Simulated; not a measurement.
# F3FeNd, a composed functional: a self-consistent calculation at fixed positions

Program: an electronic-structure code (development build), plane waves with its own PAW datasets. The cell is a known structure type with other elements put in, at an estimated volume. It was generated, and needn't be a real material.

## Input

Lengths are in Å, energies in eV and positions fractional. Keys for the starting density, mixing and convergence are left out.

```yaml
crystal:
  lattice:
    - [3.932718, 0.0, 0.0]
    - [0.0, 3.932718, 0.0]
    - [0.0, 0.0, 3.932718]
  atoms:
    - { symbol: F, position: [0.5, 0.5, 0.0], spin: 0.0 }
    - { symbol: F, position: [0.0, 0.5, 0.5], spin: 0.0 }
    - { symbol: F, position: [0.5, 0.0, 0.5], spin: 0.0 }
    - { symbol: Fe, position: [0.5, 0.5, 0.5], spin: 4.0 }
    - { symbol: Nd, position: [0.0, 0.0, 0.0], spin: -3.0 }
kpoints:
  mp_grid: { grid: [5, 5, 5], shift: [0, 0, 0] }
magnetization:
  spin_polarized: true
scf:
  occupations: { method: gaussian, width: 0.014 }
hamiltonian:
  pseudopotentials: { kind: paw }
  xc:
    exchange: pbe
    correlation: pbe
    exx: [{ coeff: 0.304, omega: 0.676 }, { coeff: 0.086 }]
basis:
  ecutwfc: 420
```

## Result

- Free energy: -14239.4162 eV per cell, -2847.8832 eV per atom (its zero depends on the PAW datasets)
- Energy extrapolated to zero smearing: -14239.4162 eV per cell
- Valence electrons: 51
- k-points at the start of the run: 10
- Spin: collinear
- Total spin moment of the cell: about -1.0 μB

Electrons near each atom are the smooth valence density's integral over a sphere (radii in Å: F 0.96, Fe 1.40, Nd 1.40). The spheres may overlap, only waves up to 11 Å⁻¹ are summed, and the values aren't ionic charges. The spin moments are the program's own, from other spheres that don't overlap.

| Atom | Electrons | Spin moment, μB |
|---|---|---|
| F 1 | 6.83 | 0.05 |
| F 2 | 6.83 | 0.06 |
| F 3 | 6.83 | 0.05 |
| Fe 4 | 16.44 | 2.84 |
| Nd 5 | 11.68 | -3.92 |

Long-wave Fourier components of the smooth valence density, as its integral over the cell times exp(-iG·r), in electrons:

| h k l | d, Å | Re | Im |
|---|---|---|---|
| 0 0 1 | 3.933 | -10.3 | 0.00 |
| 0 1 0 | 3.933 | -10.3 | 0.00 |
| 1 0 0 | 3.933 | -10.3 | 0.00 |
| 0 1 1 | 2.781 | 12.0 | 0.00 |
| 0 1 -1 | 2.781 | 12.0 | 0.00 |
| 1 0 1 | 2.781 | 12.1 | 0.00 |
| 1 0 -1 | 2.781 | 11.9 | 0.00 |
| 1 1 0 | 2.781 | 12.1 | 0.00 |
| 1 -1 0 | 2.781 | 12.0 | 0.00 |
| 1 1 1 | 2.271 | 8.48 | 0.00 |
| 1 1 -1 | 2.271 | 8.55 | 0.00 |
| 1 -1 1 | 2.271 | 8.52 | 0.00 |
| 1 -1 -1 | 2.271 | 8.56 | 0.00 |
| 0 0 2 | 1.966 | 23.5 | 0.00 |

This state isn't known to be the ground state. An open f shell has many self-consistent states, and a run often ends in a higher one.
